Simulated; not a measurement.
# KF3Cr, a composed functional: a self-consistent calculation at fixed positions

Program: an electronic-structure code (development build), plane waves with its own PAW datasets. The cell is a known structure type with other elements put in, at an estimated volume. It was generated, and needn't be a real material.

## Input

Lengths are in Å, energies in eV and positions fractional. Keys for the starting density, mixing and convergence are left out.

```yaml
crystal:
  lattice:
    - [4.148923, 0.0, 0.0]
    - [0.0, 4.148923, 0.0]
    - [0.0, 0.0, 4.148923]
  atoms:
    - { symbol: K, position: [0.0, 0.0, 0.0], spin: 0.0 }
    - { symbol: F, position: [0.0, 0.5, 0.5], spin: 0.0 }
    - { symbol: F, position: [0.5, 0.0, 0.5], spin: 0.0 }
    - { symbol: F, position: [0.5, 0.5, 0.0], spin: 0.0 }
    - { symbol: Cr, position: [0.5, 0.5, 0.5], spin: 3.0 }
kpoints:
  mp_grid: { grid: [3, 3, 3], shift: [0, 0, 0] }
magnetization:
  spin_polarized: true
scf:
  occupations: { method: fermi_dirac, width: 0.0102 }
hamiltonian:
  pseudopotentials: { kind: paw }
  xc:
    exchange: pbe
    correlation: pbe
    exx: [{ coeff: 0.398, omega: 1.17 }, { coeff: 0.115 }]
basis:
  ecutwfc: 420
```

## Result

The hybrid ran on the mesh above. Its free energy and density were then corrected to a 4×4×4 mesh, by adding the change that a PBE run showed between the two meshes.

- Free energy: -7343.9507 eV per cell, -1468.7901 eV per atom (its zero depends on the PAW datasets)
- Valence electrons: 44
- Spin: collinear
- Total spin moment of the cell: about 4.0 μB

Electrons near each atom are the smooth valence density's integral over a sphere (radii in Å: K 1.40, F 0.96, Cr 1.40). The spheres may overlap, only waves up to 11 Å⁻¹ are summed, and the values aren't ionic charges. The spin moments are the program's own, from other spheres that don't overlap.

| Atom | Electrons | Spin moment, μB |
|---|---|---|
| K 1 | 7.82 | 0.00 |
| F 2 | 6.78 | 0.03 |
| F 3 | 6.78 | 0.03 |
| F 4 | 6.79 | 0.07 |
| Cr 5 | 13.30 | 3.26 |

Long-wave Fourier components of the smooth valence density, as its integral over the cell times exp(-iG·r), in electrons:

| h k l | d, Å | Re | Im |
|---|---|---|---|
| 0 0 1 | 4.149 | -10.8 | 0.00 |
| 0 1 0 | 4.149 | -10.9 | 0.00 |
| 1 0 0 | 4.149 | -10.9 | 0.00 |
| 0 1 1 | 2.934 | 8.67 | 0.00 |
| 0 1 -1 | 2.934 | 8.67 | 0.00 |
| 1 0 1 | 2.934 | 8.67 | 0.00 |
| 1 0 -1 | 2.934 | 8.67 | 0.00 |
| 1 1 0 | 2.934 | 8.77 | 0.00 |
| 1 -1 0 | 2.934 | 8.77 | 0.00 |
| 1 1 1 | 2.395 | 10.2 | 0.00 |
| 1 1 -1 | 2.395 | 10.2 | 0.00 |
| 1 -1 1 | 2.395 | 10.2 | 0.00 |
| 1 -1 -1 | 2.395 | 10.2 | 0.00 |
| 0 0 2 | 2.075 | 22.6 | 0.00 |

This state isn't known to be the ground state.
